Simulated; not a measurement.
# Mn2P2Li2Os2TbSi2, r2SCAN: a self-consistent calculation at fixed positions

Program: an electronic-structure code (development build), plane waves with its own PAW datasets. The cell is a stack of two films. It was generated, and needn't be a real material.

## Input

Lengths are in Å, energies in eV and positions fractional. Keys for the starting density, mixing and convergence are left out.

```yaml
crystal:
  lattice:
    - [4.040693, -0.013003, -0.010047]
    - [-0.01586, 5.009622, 0.017922]
    - [-0.023572, 0.034473, 9.724975]
  atoms:
    - { symbol: Mn, position: [0.848238, 0.123715, 0.403099] }
    - { symbol: Mn, position: [0.296679, 0.129904, 0.09803] }
    - { symbol: P, position: [0.805015, 0.375719, 0.109403] }
    - { symbol: P, position: [0.321068, 0.87332, 0.388536] }
    - { symbol: Li, position: [0.817263, 0.657494, 0.36922] }
    - { symbol: Li, position: [0.37779, 0.658029, 0.126838] }
    - { symbol: Os, position: [0.168204, 0.522866, 0.667697] }
    - { symbol: Os, position: [0.683663, 0.046667, 0.64497] }
    - { symbol: Tb, position: [0.614953, 0.550015, 0.881469] }
    - { symbol: Si, position: [0.643367, 0.550658, 0.59413] }
    - { symbol: Si, position: [0.178283, 0.052912, 0.778262] }
kpoints:
  mp_grid: { grid: [5, 4, 2], shift: [0.5, 0.5, 0.5] }
magnetization:
  spin_polarized: false
scf:
  occupations: { method: fermi_dirac, width: 0.0707 }
  lower_state_search: standard
hamiltonian:
  pseudopotentials: { kind: paw }
  xc: r2scan
basis:
  ecutwfc: 500
```

## Result

- Free energy: -43755.7964 eV per cell, -3977.7997 eV per atom (its zero depends on the PAW datasets)
- Energy extrapolated to zero smearing: -43755.6986 eV per cell
- Valence electrons: 105
- k-points at the start of the run: 20
- Spin: not polarised

Electrons near each atom are the smooth valence density's integral over a sphere (radii in Å: Mn 1.40, P 1.39, Li 1.40, Os 1.40, Tb 1.40, Si 1.40). The spheres may overlap, only waves up to 11 Å⁻¹ are summed, and the values aren't ionic charges.

| Atom | Electrons |
|---|---|
| Mn 1 | 14.43 |
| Mn 2 | 14.26 |
| P 3 | 4.69 |
| P 4 | 4.52 |
| Li 5 | 3.27 |
| Li 6 | 3.06 |
| Os 7 | 15.27 |
| Os 8 | 14.92 |
| Tb 9 | 16.97 |
| Si 10 | 4.52 |
| Si 11 | 3.51 |

Long-wave Fourier components of the smooth valence density, as its integral over the cell times exp(-iG·r), in electrons:

| h k l | d, Å | Re | Im |
|---|---|---|---|
| 0 0 1 | 9.725 | -5.85 | 16.2 |
| 0 1 0 | 5.010 | 0.29 | -11.7 |
| 0 0 2 | 4.862 | -0.12 | -9.61 |
| 0 1 1 | 4.466 | -22.0 | -18.0 |
| 0 1 -1 | 4.441 | -4.15 | 18.2 |
| 1 0 0 | 4.041 | -7.30 | 8.40 |
| 1 0 -1 | 3.738 | -9.37 | -5.03 |
| 1 0 1 | 3.725 | -20.1 | -18.6 |
| 0 1 2 | 3.502 | -3.35 | -12.3 |
| 0 1 -2 | 3.477 | 14.0 | 2.57 |
| 0 0 3 | 3.242 | 10.9 | -13.9 |
| 1 -1 0 | 3.155 | 1.66 | 8.66 |
| 1 1 0 | 3.135 | 4.48 | -1.31 |
| 1 0 -2 | 3.115 | 20.8 | 2.64 |

This state isn't known to be the ground state.
